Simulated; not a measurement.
# RuNaO2, r2SCANh: a self-consistent calculation at fixed positions

Program: an electronic-structure code (development build), plane waves with its own PAW datasets. The cell is strained, with displaced atoms. It was generated, and needn't be a real material.

## Input

Lengths are in Å, energies in eV and positions fractional. Keys for the starting density, mixing and convergence are left out.

```yaml
crystal:
  lattice:
    - [1.453111, 2.536394, -0.011151]
    - [-1.442932, 2.530516, 0.024288]
    - [-0.06794, -1.675152, 5.359065]
  atoms:
    - { symbol: Ru, position: [0.557876, 0.45524, 0.487152], spin: 2.0 }
    - { symbol: Na, position: [0.999093, 0.985199, 0.000215], spin: 0.0 }
    - { symbol: O, position: [0.228419, 0.249433, 0.687494], spin: 0.0 }
    - { symbol: O, position: [0.829382, 0.686642, 0.288529], spin: 0.0 }
kpoints:
  mp_grid: { grid: [4, 4, 2], shift: [0, 0, 0] }
magnetization:
  spin_polarized: true
scf:
  occupations: { method: fermi_dirac }
hamiltonian:
  pseudopotentials: { kind: paw }
  xc: r2scanh
basis:
  ecutwfc: 500
```

## Result

The hybrid ran on the mesh above. Its free energy and density were then corrected to a 7×7×4 mesh, by adding the change that an r2SCAN run showed between the two meshes.

- Free energy: -8514.5522 eV per cell, -2128.6380 eV per atom (its zero depends on the PAW datasets)
- Valence electrons: 37
- k-points at the start of the run: 20
- Spin: collinear
- Total spin moment of the cell: about 1.0 μB

Electrons near each atom are the smooth valence density's integral over a sphere (radii in Å: Ru 1.40, Na 1.40, O 0.95). The spheres may overlap, only waves up to 11 Å⁻¹ are summed, and the values aren't ionic charges. The spin moments are the program's own, from other spheres that don't overlap.

| Atom | Electrons | Spin moment, μB |
|---|---|---|
| Ru 1 | 16.14 | 0.58 |
| Na 2 | 8.61 | 0.00 |
| O 3 | 5.88 | 0.08 |
| O 4 | 5.88 | 0.07 |

Long-wave Fourier components of the smooth valence density, as the integral over the cell of the density times exp(-iG·r), in electrons:

| h k l | d, Å | Re | Im |
|---|---|---|---|
| 0 0 1 | 5.362 | -8.81 | -1.35 |
| 0 0 2 | 2.681 | 8.12 | 0.35 |
| 1 1 -1 | 2.501 | -0.23 | 1.81 |
| 0 1 0 | 2.488 | -3.05 | -1.94 |
| 1 0 0 | 2.481 | 1.10 | 2.40 |
| 1 1 0 | 2.420 | 6.11 | -0.18 |
| 1 0 -1 | 2.416 | 5.61 | -1.33 |
| 0 1 -1 | 2.380 | 6.82 | 1.24 |
| 0 1 1 | 2.152 | 18.2 | 4.68 |
| 1 1 -2 | 2.139 | 17.6 | -1.75 |
| 1 0 1 | 2.117 | 16.9 | -2.30 |
| 1 0 -2 | 2.001 | 1.97 | 2.41 |
| 1 1 1 | 1.996 | 1.92 | 0.77 |
| 0 1 -2 | 1.956 | 3.96 | 0.04 |

This state isn't known to be the ground state. The atoms' spin moments are those before the correction to the finer mesh.
